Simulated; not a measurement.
# Au2Pd2, PBE: a self-consistent calculation at fixed positions

Program: an electronic-structure code (development build), plane waves with its own PAW datasets. The cell is a known structure type with other elements put in, at an estimated volume. It was generated, and needn't be a real material.

## Input

Lengths are in Å, energies in eV and positions fractional. Keys for the starting density, mixing and convergence are left out.

```yaml
crystal:
  lattice:
    - [4.324228, 0.0, 0.0]
    - [0.0, 4.324228, 0.0]
    - [0.0, 0.0, 3.528992]
  atoms:
    - { symbol: Au, position: [0.0, 0.5, 0.5] }
    - { symbol: Au, position: [0.5, 0.0, 0.5] }
    - { symbol: Pd, position: [0.0, 0.0, 0.0] }
    - { symbol: Pd, position: [0.5, 0.5, 0.0] }
kpoints:
  mp_grid: { grid: [4, 4, 5], shift: [0.0, 0.0, 0.0] }
magnetization:
  spin_polarized: false
scf:
  occupations: { method: fermi_dirac }
  lower_state_search: "off"
hamiltonian:
  pseudopotentials: { kind: paw }
  xc: pbe
basis:
  ecutwfc: 420
```

## Result

- Free energy: -40244.7199 eV per cell, -10061.1800 eV per atom (its zero depends on the PAW datasets)
- Energy extrapolated to zero smearing: -40244.6837 eV per cell
- Valence electrons: 74
- k-points at the start of the run: 18
- Spin: not polarised

Electrons near each atom are the smooth valence density's integral over a sphere (radii in Å: Au 1.40, Pd 1.40). The spheres may overlap, only waves up to 11 Å⁻¹ are summed, and the values aren't ionic charges.

| Atom | Electrons |
|---|---|
| Au 1 | 17.87 |
| Au 2 | 17.87 |
| Pd 3 | 17.25 |
| Pd 4 | 17.25 |

Long-wave Fourier components of the smooth valence density, as the integral over the cell of the density times exp(-iG·r), in electrons:

| h k l | d, Å | Re | Im |
|---|---|---|---|
| 0 0 1 | 3.529 | -0.46 | 0.00 |
| 1 1 0 | 3.058 | -0.16 | 0.00 |
| 1 -1 0 | 3.058 | -0.16 | 0.00 |
| 1 1 1 | 2.311 | 35.5 | 0.00 |
| 1 1 -1 | 2.311 | 35.5 | 0.00 |
| 1 -1 1 | 2.311 | 35.5 | 0.00 |
| 1 -1 -1 | 2.311 | 35.5 | 0.00 |
| 0 2 0 | 2.162 | 32.5 | 0.00 |
| 2 0 0 | 2.162 | 32.5 | 0.00 |
| 0 2 1 | 1.844 | 0.82 | 0.00 |
| 0 2 -1 | 1.844 | 0.82 | 0.00 |
| 2 0 1 | 1.844 | 0.82 | 0.00 |
| 2 0 -1 | 1.844 | 0.82 | 0.00 |
| 0 0 2 | 1.764 | 23.3 | 0.00 |

This state isn't known to be the ground state.
